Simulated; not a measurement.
# Zr3Cd2, r2SCAN: a self-consistent calculation at fixed positions

Program: an electronic-structure code (development build), plane waves with its own PAW datasets. The cell matches entry 2106134 of the Crystallography Open Database, at 1.012 times its volume per atom.

## Input

Lengths are in Å, energies in eV and positions fractional. Keys for the starting density, mixing and convergence are left out.

```yaml
crystal:
  lattice:
    - [7.890863, 0.0, 0.0]
    - [0.0, 6.545601, 0.0]
    - [0.0, 0.0, 5.320811]
  atoms:
    - { symbol: Zr, position: [0.5, 0.0, 0.0] }
    - { symbol: Cd, position: [0.5, 0.5, 0.5] }
    - { symbol: Zr, position: [0.0, 0.0, 0.5] }
    - { symbol: Cd, position: [0.5, 0.0, 0.5] }
    - { symbol: Zr, position: [0.0, 0.0, 0.0] }
kpoints:
  mp_grid: { grid: [3, 3, 4], shift: [0.5, 0.0, 0.0] }
magnetization:
  spin_polarized: false
scf:
  occupations: { method: fermi_dirac, width: 0.0309 }
  lower_state_search: "off"
hamiltonian:
  pseudopotentials: { kind: paw }
  xc: r2scan
basis:
  ecutwfc: 500
```

## Result

- Free energy: -29110.3341 eV per cell, -5822.0668 eV per atom (its zero depends on the PAW datasets)
- Energy extrapolated to zero smearing: -29110.3141 eV per cell
- Valence electrons: 76
- k-points at the start of the run: 12
- Spin: not polarised

Electrons near each atom are the smooth valence density's integral over a sphere (radii in Å: Zr 1.40, Cd 1.40). The spheres may overlap, only waves up to 11 Å⁻¹ are summed, and the values aren't ionic charges.

| Atom | Electrons |
|---|---|
| Zr 1 | 9.78 |
| Cd 2 | 18.52 |
| Zr 3 | 10.04 |
| Cd 4 | 18.86 |
| Zr 5 | 9.99 |

Long-wave Fourier components of the smooth valence density, as its integral over the cell times exp(-iG·r), in electrons:

| h k l | d, Å | Re | Im |
|---|---|---|---|
| 1 0 0 | 7.891 | -26.8 | 0.00 |
| 0 1 0 | 6.546 | 30.2 | 0.00 |
| 0 0 1 | 5.321 | -25.6 | 0.00 |
| 1 1 0 | 5.038 | 9.05 | 0.00 |
| 1 -1 0 | 5.038 | 9.05 | 0.00 |
| 1 0 1 | 4.412 | 24.8 | 0.00 |
| 1 0 -1 | 4.412 | 24.8 | 0.00 |
| 0 1 1 | 4.129 | 7.73 | 0.00 |
| 0 1 -1 | 4.129 | 7.73 | 0.00 |
| 2 0 0 | 3.945 | 53.5 | 0.00 |
| 1 1 1 | 3.658 | -7.03 | 0.00 |
| 1 1 -1 | 3.658 | -7.03 | 0.00 |
| 1 -1 1 | 3.658 | -7.03 | 0.00 |
| 1 -1 -1 | 3.658 | -7.03 | 0.00 |

This state isn't known to be the ground state.
